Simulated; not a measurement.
# Sr4Pd4Al2, PBE: a self-consistent calculation at fixed positions

Program: an electronic-structure code (development build), plane waves with its own PAW datasets. The cell is strained, with displaced atoms. It was generated, and needn't be a real material.

## Input

Lengths are in Å, energies in eV and positions fractional. Keys for the starting density, mixing and convergence are left out.

```yaml
crystal:
  lattice:
    - [-5.324738, -0.048139, 3.035447]
    - [5.324062, 0.009238, 3.034282]
    - [0.042586, 7.876477, 2.984715]
  atoms:
    - { symbol: Sr, position: [0.323908, 0.658719, 0.098073] }
    - { symbol: Sr, position: [0.697916, 0.417967, 0.87635] }
    - { symbol: Sr, position: [0.364305, 0.553742, 0.584437] }
    - { symbol: Sr, position: [0.144031, 0.989979, 0.397486] }
    - { symbol: Pd, position: [0.782607, 0.089569, 0.245169] }
    - { symbol: Pd, position: [0.301639, 0.938849, 0.767225] }
    - { symbol: Pd, position: [0.813542, 0.975554, 0.747786] }
    - { symbol: Pd, position: [0.725975, 0.623509, 0.262942] }
    - { symbol: Al, position: [0.965122, 0.954725, 0.025746] }
    - { symbol: Al, position: [0.737645, 0.175645, 0.525131] }
kpoints:
  mp_grid: { grid: [4, 4, 3], shift: [0.5, 0.0, 0.5] }
magnetization:
  spin_polarized: false
scf:
  occupations: { method: fermi_dirac }
  lower_state_search: "off"
hamiltonian:
  pseudopotentials: { kind: paw }
  xc: pbe
basis:
  ecutwfc: 420
```

## Result

- Free energy: -43148.4500 eV per cell, -4314.8450 eV per atom (its zero depends on the PAW datasets)
- Energy extrapolated to zero smearing: -43148.3652 eV per cell
- Valence electrons: 118
- k-points at the start of the run: 24
- Spin: not polarised

Electrons near each atom are the smooth valence density's integral over a sphere (radii in Å: Sr 1.40, Pd 1.40, Al 1.40). The spheres may overlap, only waves up to 11 Å⁻¹ are summed, and the values aren't ionic charges.

| Atom | Electrons |
|---|---|
| Sr 1 | 8.07 |
| Sr 2 | 8.04 |
| Sr 3 | 8.07 |
| Sr 4 | 8.08 |
| Pd 5 | 17.34 |
| Pd 6 | 17.25 |
| Pd 7 | 17.36 |
| Pd 8 | 17.41 |
| Al 9 | 2.40 |
| Al 10 | 2.26 |

Long-wave Fourier components of the smooth valence density, as its integral over the cell times exp(-iG·r), in electrons:

| h k l | d, Å | Re | Im |
|---|---|---|---|
| 0 0 1 | 7.895 | -0.43 | 0.21 |
| 1 -1 0 | 5.324 | 6.99 | 7.18 |
| 1 0 0 | 5.027 | -2.34 | 21.3 |
| 0 1 0 | 5.010 | 24.2 | 15.0 |
| 0 1 1 | 4.993 | -4.30 | 18.8 |
| 1 0 1 | 4.977 | 18.9 | 0.07 |
| 1 -1 -1 | 4.436 | -13.2 | 6.96 |
| 1 -1 1 | 4.392 | -3.37 | -10.6 |
| 0 0 2 | 3.947 | -46.2 | 4.06 |
| 1 0 -1 | 3.756 | -21.7 | 7.88 |
| 0 1 -1 | 3.736 | -2.67 | -15.3 |
| 0 1 2 | 3.715 | -22.7 | 0.69 |
| 1 0 2 | 3.695 | -10.2 | -24.6 |
| 1 -1 -2 | 3.188 | -24.2 | -5.29 |

This state isn't known to be the ground state.
